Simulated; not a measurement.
# Fe4Sb4S4, a composed functional: a self-consistent calculation at fixed positions

Program: an electronic-structure code (development build), plane waves with its own PAW datasets. The cell matches entry 1011042 of the Crystallography Open Database, at 1.011 times its volume per atom.

## Input

Lengths are in Å, energies in eV and positions fractional. Keys for the starting density, mixing and convergence are left out.

```yaml
crystal:
  lattice:
    - [6.042425, 0.0, 0.0]
    - [0.0, 5.95209, 0.0]
    - [2.276238, 0.0, 5.597293]
  atoms:
    - { symbol: Fe, position: [0.7, 0.015, 0.3] }
    - { symbol: Fe, position: [0.3, 0.515, 0.2] }
    - { symbol: Fe, position: [0.3, 0.985, 0.7] }
    - { symbol: Fe, position: [0.7, 0.485, 0.8] }
    - { symbol: Sb, position: [0.148, 0.13, 0.132] }
    - { symbol: Sb, position: [0.852, 0.63, 0.368] }
    - { symbol: Sb, position: [0.852, 0.87, 0.868] }
    - { symbol: Sb, position: [0.148, 0.37, 0.632] }
    - { symbol: S, position: [0.645, 0.144, 0.667] }
    - { symbol: S, position: [0.355, 0.644, 0.833] }
    - { symbol: S, position: [0.355, 0.856, 0.333] }
    - { symbol: S, position: [0.645, 0.356, 0.167] }
kpoints:
  mp_grid: { grid: [3, 3, 3], shift: [0.0, 0.0, 0.0] }
magnetization:
  spin_polarized: false
scf:
  occupations: { method: fermi_dirac }
  lower_state_search: "off"
hamiltonian:
  pseudopotentials: { kind: paw }
  xc:
    exchange: { pbe: { weight: 1.0, kappa: 0.453, mu: 0.1507 } }
    correlation: lda
basis:
  ecutwfc: 420
```

## Result

- Free energy: -47430.9019 eV per cell, -3952.5752 eV per atom (its zero depends on the PAW datasets)
- Energy extrapolated to zero smearing: -47430.8811 eV per cell
- Valence electrons: 148
- k-points at the start of the run: 10
- Spin: not polarised

Electrons near each atom are the smooth valence density's integral over a sphere (radii in Å: Fe 1.40, Sb 1.40, S 1.32). The spheres may overlap, only waves up to 11 Å⁻¹ are summed, and the values aren't ionic charges.

| Atom | Electrons |
|---|---|
| Fe 1 | 16.31 |
| Fe 2 | 16.31 |
| Fe 3 | 16.31 |
| Fe 4 | 16.31 |
| Sb 5 | 13.23 |
| Sb 6 | 13.23 |
| Sb 7 | 13.23 |
| Sb 8 | 13.23 |
| S 9 | 5.56 |
| S 10 | 5.56 |
| S 11 | 5.56 |
| S 12 | 5.56 |

Long-wave Fourier components of the smooth valence density, as its integral over the cell times exp(-iG·r), in electrons:

| h k l | d, Å | Re | Im |
|---|---|---|---|
| 1 0 0 | 5.597 | 0.63 | 0.00 |
| 0 1 1 | 4.077 | -0.71 | 0.00 |
| 0 1 -1 | 4.077 | -0.71 | 0.00 |
| 1 1 0 | 4.077 | -11.4 | 0.00 |
| 1 -1 0 | 4.077 | 11.4 | 0.00 |
| 1 1 1 | 3.834 | 42.8 | 0.00 |
| 1 -1 1 | 3.834 | 42.8 | 0.00 |
| 1 0 2 | 2.995 | -34.0 | 0.00 |
| 0 2 0 | 2.976 | 40.5 | 0.00 |
| 1 1 -1 | 2.935 | -6.90 | 0.00 |
| 1 -1 -1 | 2.935 | -6.90 | 0.00 |
| 0 0 2 | 2.799 | -43.5 | 0.00 |
| 2 0 0 | 2.799 | -47.8 | 0.00 |
| 1 1 2 | 2.675 | -15.2 | 0.00 |

This state isn't known to be the ground state.
